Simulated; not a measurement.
# CeB6, PBE: a self-consistent calculation at fixed positions

Program: an electronic-structure code (development build), plane waves with its own PAW datasets. The cell is strained, with displaced atoms. It was generated, and needn't be a real material.

## Input

Lengths are in Å, energies in eV and positions fractional. Keys for the starting density, mixing and convergence are left out.

```yaml
crystal:
  lattice:
    - [4.198638, -0.028365, -0.104278]
    - [-0.028365, 4.341762, 0.034237]
    - [-0.104278, 0.034237, 4.177531]
  atoms:
    - { symbol: Ce, position: [0.422507, 0.471781, 0.512146] }
    - { symbol: B, position: [0.984927, 0.98433, 0.316663] }
    - { symbol: B, position: [0.979581, 0.99567, 0.687238] }
    - { symbol: B, position: [0.291636, 0.025607, 0.032319] }
    - { symbol: B, position: [0.685738, 0.014103, 0.047374] }
    - { symbol: B, position: [0.030203, 0.322703, 0.967927] }
    - { symbol: B, position: [0.983647, 0.695709, 0.049998] }
kpoints:
  mp_grid: { grid: [4, 4, 4], shift: [0.0, 0.5, 0.5] }
magnetization:
  spin_polarized: false
scf:
  occupations: { method: fermi_dirac }
  lower_state_search: "off"
hamiltonian:
  pseudopotentials: { kind: paw }
  xc: pbe
basis:
  ecutwfc: 420
```

## Result

- Free energy: -7513.0163 eV per cell, -1073.2880 eV per atom (its zero depends on the PAW datasets)
- Energy extrapolated to zero smearing: -7512.9236 eV per cell
- Valence electrons: 30
- k-points at the start of the run: 32
- Spin: not polarised

Electrons near each atom are the smooth valence density's integral over a sphere (radii in Å: Ce 1.40, B 1.15). The spheres may overlap, only waves up to 11 Å⁻¹ are summed, and the values aren't ionic charges.

| Atom | Electrons |
|---|---|
| Ce 1 | 9.30 |
| B 2 | 3.69 |
| B 3 | 3.26 |
| B 4 | 3.42 |
| B 5 | 3.31 |
| B 6 | 3.27 |
| B 7 | 3.29 |

Long-wave Fourier components of the smooth valence density, as the integral over the cell of the density times exp(-iG·r), in electrons:

| h k l | d, Å | Re | Im |
|---|---|---|---|
| 0 1 0 | 4.341 | -0.42 | -1.48 |
| 1 0 0 | 4.194 | 0.55 | -3.17 |
| 0 0 1 | 4.173 | -0.76 | -0.71 |
| 1 -1 0 | 3.036 | 5.71 | 1.39 |
| 1 0 -1 | 3.035 | 4.35 | 2.07 |
| 0 1 1 | 3.032 | 5.77 | -0.65 |
| 1 1 0 | 2.998 | 3.80 | 3.59 |
| 0 1 -1 | 2.985 | 4.16 | 1.46 |
| 1 0 1 | 2.888 | 4.55 | 1.42 |
| 1 -1 -1 | 2.511 | -4.40 | -1.54 |
| 1 1 -1 | 2.464 | -5.46 | -2.28 |
| 1 1 1 | 2.407 | -4.23 | -1.51 |
| 1 -1 1 | 2.402 | -5.04 | -0.67 |
| 0 2 0 | 2.171 | 3.84 | 0.69 |

This state isn't known to be the ground state. Spin polarisation was switched off, and a magnetic state may lie much lower.
